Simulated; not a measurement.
# Fe2C2O6, PBE: a self-consistent calculation at fixed positions

Program: an electronic-structure code (development build), plane waves with its own PAW datasets. The cell matches entry 9016640 of the Crystallography Open Database, at 0.967 times its volume per atom.

## Input

Lengths are in Å, energies in eV and positions fractional. Keys for the starting density, mixing and convergence are left out.

```yaml
crystal:
  lattice:
    - [2.31162215, 1.3346108, 5.04575307]
    - [-2.31162215, 1.3346108, 5.04575307]
    - [0.0, -2.66923148, 5.04575307]
  atoms:
    - { symbol: Fe, position: [0.0, 0.0, 0.0], spin: 4.0 }
    - { symbol: Fe, position: [0.5, 0.5, 0.5], spin: -4.0 }
    - { symbol: C, position: [0.25, 0.25, 0.25] }
    - { symbol: C, position: [0.75, 0.75, 0.75] }
    - { symbol: O, position: [0.5241, 0.9759, 0.25] }
    - { symbol: O, position: [0.25, 0.5241, 0.9759] }
    - { symbol: O, position: [0.9759, 0.25, 0.5241] }
    - { symbol: O, position: [0.4759, 0.0241, 0.75] }
    - { symbol: O, position: [0.75, 0.4759, 0.0241] }
    - { symbol: O, position: [0.0241, 0.75, 0.4759] }
kpoints:
  mp_grid: { grid: [5, 5, 5], shift: [0.5, 0.5, 0.5] }
magnetization:
  spin_polarized: true
scf:
  occupations: { method: fermi_dirac, width: 0.0174 }
hamiltonian:
  pseudopotentials: { kind: paw }
  xc: pbe
basis:
  ecutwfc: 420
```

## Result

- Free energy: -12864.1035 eV per cell, -1286.4104 eV per atom (its zero depends on the PAW datasets)
- Energy extrapolated to zero smearing: -12864.1034 eV per cell
- Valence electrons: 76
- k-points at the start of the run: 63 (the crystal's symmetry wasn't imposed)
- Spin: collinear
- Total spin moment of the cell: about 0.0 μB

Electrons near each atom are the smooth valence density's integral over a sphere (radii in Å: Fe 1.40, C 1.06, O 0.95). The spheres may overlap, only waves up to 11 Å⁻¹ are summed, and the values aren't ionic charges. The spin moments are the program's own, from other spheres that don't overlap.

| Atom | Electrons | Spin moment, μB |
|---|---|---|
| Fe 1 | 15.43 | 3.33 |
| Fe 2 | 15.43 | -3.33 |
| C 3 | 6.19 | 0.00 |
| C 4 | 6.19 | 0.00 |
| O 5 | 6.03 | 0.00 |
| O 6 | 6.02 | 0.00 |
| O 7 | 6.03 | 0.00 |
| O 8 | 6.03 | 0.00 |
| O 9 | 6.02 | 0.00 |
| O 10 | 6.03 | 0.00 |

Long-wave Fourier components of the smooth valence density, as its integral over the cell times exp(-iG·r), in electrons:

| h k l | d, Å | Re | Im |
|---|---|---|---|
| 0 1 0 | 3.871 | 0.03 | 0.00 |
| 0 0 1 | 3.871 | -0.03 | 0.00 |
| 0 1 1 | 3.539 | 13.0 | 0.00 |
| 1 0 1 | 3.539 | 13.0 | 0.00 |
| 1 1 0 | 3.539 | 13.0 | 0.00 |
| 1 1 2 | 2.750 | 31.0 | 0.00 |
| 1 2 1 | 2.750 | 31.0 | 0.00 |
| 2 1 1 | 2.750 | 31.1 | 0.00 |
| 2 2 2 | 2.523 | -6.38 | 0.00 |
| 2 1 2 | 2.415 | -0.16 | 0.00 |
| 2 2 1 | 2.415 | 0.16 | 0.00 |
| 1 -1 0 | 2.312 | 12.8 | 0.00 |
| 1 0 -1 | 2.312 | 12.8 | 0.00 |
| 0 1 -1 | 2.312 | 12.9 | 0.00 |

This state isn't known to be the ground state.
